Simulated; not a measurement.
# Cd2Ge2Li4S8, a composed functional: a self-consistent calculation at fixed positions

Program: an electronic-structure code (development build), plane waves with its own PAW datasets. The cell is a known structure type with other elements put in, at an estimated volume, with no exact symmetry. It was generated, and needn't be a real material.

## Input

Lengths are in Å, energies in eV and positions fractional. Keys for the starting density, mixing and convergence are left out.

```yaml
crystal:
  lattice:
    - [7.99508774, 0.18532721, 0.07834438]
    - [0.16406668, 7.15027998, 0.10820815]
    - [0.06448677, 0.10060917, 6.07062013]
  atoms:
    - { symbol: Cd, position: [0.97099, 0.851324, 0.369584] }
    - { symbol: Cd, position: [0.505792, 0.135403, 0.870952] }
    - { symbol: Ge, position: [0.492749, 0.859573, 0.362989] }
    - { symbol: Ge, position: [0.006285, 0.164959, 0.877757] }
    - { symbol: Li, position: [0.763909, 0.661194, 0.884724] }
    - { symbol: Li, position: [0.765625, 0.326723, 0.362228] }
    - { symbol: Li, position: [0.235116, 0.685683, 0.879411] }
    - { symbol: Li, position: [0.2668, 0.331118, 0.400153] }
    - { symbol: S, position: [0.998183, 0.853672, 0.780832] }
    - { symbol: S, position: [0.503593, 0.155956, 0.292268] }
    - { symbol: S, position: [0.733727, 0.670115, 0.256783] }
    - { symbol: S, position: [0.75719, 0.319432, 0.748683] }
    - { symbol: S, position: [0.2727, 0.69234, 0.25536] }
    - { symbol: S, position: [0.225983, 0.344976, 0.747154] }
    - { symbol: S, position: [0.49294, 0.819104, 0.729513] }
    - { symbol: S, position: [0.008009, 0.204322, 0.212485] }
kpoints:
  mp_grid: { grid: [3, 3, 3], shift: [0.0, 0.5, 0.5] }
magnetization:
  spin_polarized: false
scf:
  occupations: { method: fermi_dirac, width: 0.0142 }
  lower_state_search: "off"
hamiltonian:
  pseudopotentials: { kind: paw }
  xc: { exchange: { rpw86: 0.57, slater: 0.43 }, correlation: vwn5 }
basis:
  ecutwfc: 420
```

## Result

- Free energy: -33191.1386 eV per cell, -2074.4462 eV per atom (its zero depends on the PAW datasets)
- Energy extrapolated to zero smearing: -33191.1386 eV per cell
- Valence electrons: 128
- k-points at the start of the run: 14
- Spin: not polarised

Electrons near each atom are the smooth valence density's integral over a sphere (radii in Å: Cd 1.40, Ge 1.40, Li 1.40, S 1.32). The spheres may overlap, only waves up to 11 Å⁻¹ are summed, and the values aren't ionic charges.

| Atom | Electrons |
|---|---|
| Cd 1 | 18.72 |
| Cd 2 | 18.75 |
| Ge 3 | 13.24 |
| Ge 4 | 13.27 |
| Li 5 | 2.83 |
| Li 6 | 2.95 |
| Li 7 | 2.98 |
| Li 8 | 3.05 |
| S 9 | 5.39 |
| S 10 | 5.46 |
| S 11 | 5.36 |
| S 12 | 5.35 |
| S 13 | 5.32 |
| S 14 | 5.35 |
| S 15 | 5.42 |
| S 16 | 5.53 |

Long-wave Fourier components of the smooth valence density, as the integral over the cell of the density times exp(-iG·r), in electrons:

| h k l | d, Å | Re | Im |
|---|---|---|---|
| 1 0 0 | 7.988 | -0.10 | 2.69 |
| 0 1 0 | 7.142 | 33.0 | -0.17 |
| 0 0 1 | 6.068 | 0.67 | -0.61 |
| 1 1 0 | 5.449 | -4.54 | 5.84 |
| 1 -1 0 | 5.207 | -2.25 | -3.07 |
| 1 0 1 | 4.877 | -0.66 | -6.43 |
| 1 0 -1 | 4.787 | -4.96 | 3.90 |
| 0 1 1 | 4.697 | 28.0 | -25.4 |
| 0 1 -1 | 4.555 | -27.0 | -24.1 |
| 1 1 1 | 4.130 | -1.81 | -6.05 |
| 2 0 0 | 3.994 | 43.6 | 4.80 |
| 1 1 -1 | 3.982 | -1.89 | -0.59 |
| 1 -1 -1 | 3.971 | -4.91 | 6.62 |
| 1 -1 1 | 3.932 | -5.30 | -5.12 |

This state isn't known to be the ground state.
